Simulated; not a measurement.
# YRh3Si, a composed functional: a self-consistent calculation at fixed positions

Program: an electronic-structure code (development build), plane waves with its own PAW datasets. The cell is a known structure type with other elements put in, then strained and with its atoms displaced. It was generated, and needn't be a real material.

## Input

Lengths are in Å, energies in eV and positions fractional. Keys for the starting density, mixing and convergence are left out.

```yaml
crystal:
  lattice:
    - [4.236336, -0.044781, -0.046483]
    - [-0.044781, 4.294748, 0.019836]
    - [-0.046483, 0.019836, 4.159448]
  atoms:
    - { symbol: "Y", position: [0.974159, 0.002924, 0.031448] }
    - { symbol: Rh, position: [0.998456, 0.48515, 0.51348] }
    - { symbol: Rh, position: [0.526375, 0.975978, 0.483647] }
    - { symbol: Rh, position: [0.527651, 0.492532, 0.974317] }
    - { symbol: Si, position: [0.464645, 0.494172, 0.478869] }
kpoints:
  mp_grid: { grid: [3, 3, 3], shift: [0, 0, 0] }
magnetization:
  spin_polarized: false
scf:
  occupations: { method: fermi_dirac }
hamiltonian:
  pseudopotentials: { kind: paw }
  xc: { exchange: pbe, correlation: pbe, exx: { coeff: 0.4, omega: 0.27 } }
basis:
  ecutwfc: 420
```

## Result

The hybrid ran on the mesh above. Its free energy and density were then corrected to a 4×4×4 mesh, by adding the change that a PBE run showed between the two meshes.

- Free energy: -23710.7364 eV per cell, -4742.1473 eV per atom (its zero depends on the PAW datasets)
- Valence electrons: 66
- k-points at the start of the run: 14
- Spin: not polarised

Electrons near each atom are the smooth valence density's integral over a sphere (radii in Å: Y 1.40, Rh 1.40, Si 1.40). The spheres may overlap, only waves up to 11 Å⁻¹ are summed, and the values aren't ionic charges.

| Atom | Electrons |
|---|---|
| Y 1 | 8.88 |
| Rh 2 | 16.87 |
| Rh 3 | 16.80 |
| Rh 4 | 16.89 |
| Si 5 | 6.20 |

Long-wave Fourier components of the smooth valence density, as its integral over the cell times exp(-iG·r), in electrons:

| h k l | d, Å | Re | Im |
|---|---|---|---|
| 0 1 0 | 4.294 | -8.48 | -0.06 |
| 1 0 0 | 4.235 | -7.99 | 5.36 |
| 0 0 1 | 4.159 | -8.44 | 0.22 |
| 1 -1 0 | 3.047 | -4.34 | 3.20 |
| 0 1 1 | 3.001 | -4.09 | -5.83 |
| 1 0 -1 | 3.000 | -4.63 | 1.68 |
| 1 1 0 | 2.984 | -4.68 | -1.25 |
| 0 1 -1 | 2.974 | -4.72 | 3.41 |
| 1 0 1 | 2.935 | -4.61 | 0.48 |
| 1 -1 -1 | 2.484 | 28.6 | -5.59 |
| 1 1 -1 | 2.435 | 28.8 | -0.65 |
| 1 -1 1 | 2.432 | 29.3 | -4.09 |
| 1 1 1 | 2.414 | 29.4 | 0.86 |
| 0 2 0 | 2.147 | 25.2 | 4.19 |

This state isn't known to be the ground state.
